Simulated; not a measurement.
# Pr2Cr2Te6, a composed functional: a self-consistent calculation at fixed positions

Program: an electronic-structure code (development build), plane waves with its own PAW datasets. The cell is a known structure type with other elements put in, at an estimated volume. It was generated, and needn't be a real material.

## Input

Lengths are in Å, energies in eV and positions fractional. Keys for the starting density, mixing and convergence are left out.

```yaml
crystal:
  lattice:
    - [3.465869, 6.00306, 0.0]
    - [-3.465869, 6.00306, 0.0]
    - [0.0, 0.0, 6.437727]
  atoms:
    - { symbol: Pr, position: [0.3333, 0.3334, 0.75] }
    - { symbol: Pr, position: [0.6666, 0.6667, 0.25] }
    - { symbol: Cr, position: [0.0, 0.0, 0.0] }
    - { symbol: Cr, position: [0.0, 0.0, 0.5] }
    - { symbol: Te, position: [0.19335, 0.19335, 0.25] }
    - { symbol: Te, position: [0.80665, 0.3867, 0.75] }
    - { symbol: Te, position: [0.6133, 0.19335, 0.25] }
    - { symbol: Te, position: [0.80665, 0.80665, 0.75] }
    - { symbol: Te, position: [0.19335, 0.6133, 0.25] }
    - { symbol: Te, position: [0.3867, 0.80665, 0.75] }
kpoints:
  mp_grid: { grid: [3, 3, 3], shift: [0.0, 0.0, 0.5] }
magnetization:
  spin_polarized: false
scf:
  occupations: { method: methfessel_paxton, width: 0.0126 }
hamiltonian:
  pseudopotentials: { kind: paw }
  xc: { exchange: r2scan, correlation: pbesol }
basis:
  ecutwfc: 500
```

## Result

- Free energy: -62714.1353 eV per cell, -6271.4135 eV per atom (its zero depends on the PAW datasets)
- Energy extrapolated to zero smearing: -62714.1353 eV per cell
- Valence electrons: 150
- k-points at the start of the run: 14 (the crystal's symmetry wasn't imposed)
- Spin: not polarised

Electrons near each atom are the smooth valence density's integral over a sphere (radii in Å: Pr 1.40, Cr 1.40, Te 1.40). The spheres may overlap, only waves up to 11 Å⁻¹ are summed, and the values aren't ionic charges.

| Atom | Electrons |
|---|---|
| Pr 1 | 10.31 |
| Pr 2 | 10.31 |
| Cr 3 | 13.06 |
| Cr 4 | 13.06 |
| Te 5 | 14.25 |
| Te 6 | 14.25 |
| Te 7 | 14.25 |
| Te 8 | 14.25 |
| Te 9 | 14.25 |
| Te 10 | 14.25 |

Long-wave Fourier components of the smooth valence density, as its integral over the cell times exp(-iG·r), in electrons:

| h k l | d, Å | Re | Im |
|---|---|---|---|
| 0 1 0 | 6.003 | 13.3 | 0.01 |
| 1 0 0 | 6.003 | 13.3 | -0.01 |
| 1 1 0 | 6.003 | 13.4 | 0.00 |
| 0 1 1 | 4.390 | -15.3 | -0.01 |
| 0 1 -1 | 4.390 | 15.3 | 0.01 |
| 1 0 1 | 4.390 | -15.3 | 0.01 |
| 1 0 -1 | 4.390 | 15.3 | -0.01 |
| 1 1 1 | 4.390 | 15.3 | 0.00 |
| 1 1 -1 | 4.390 | -15.3 | 0.00 |
| 1 -1 0 | 3.466 | 17.6 | 0.02 |
| 1 2 0 | 3.466 | 17.6 | -0.01 |
| 2 1 0 | 3.466 | 17.6 | 0.01 |
| 0 0 2 | 3.219 | -52.7 | 0.00 |
| 0 2 0 | 3.002 | -12.6 | 0.03 |

This state isn't known to be the ground state.
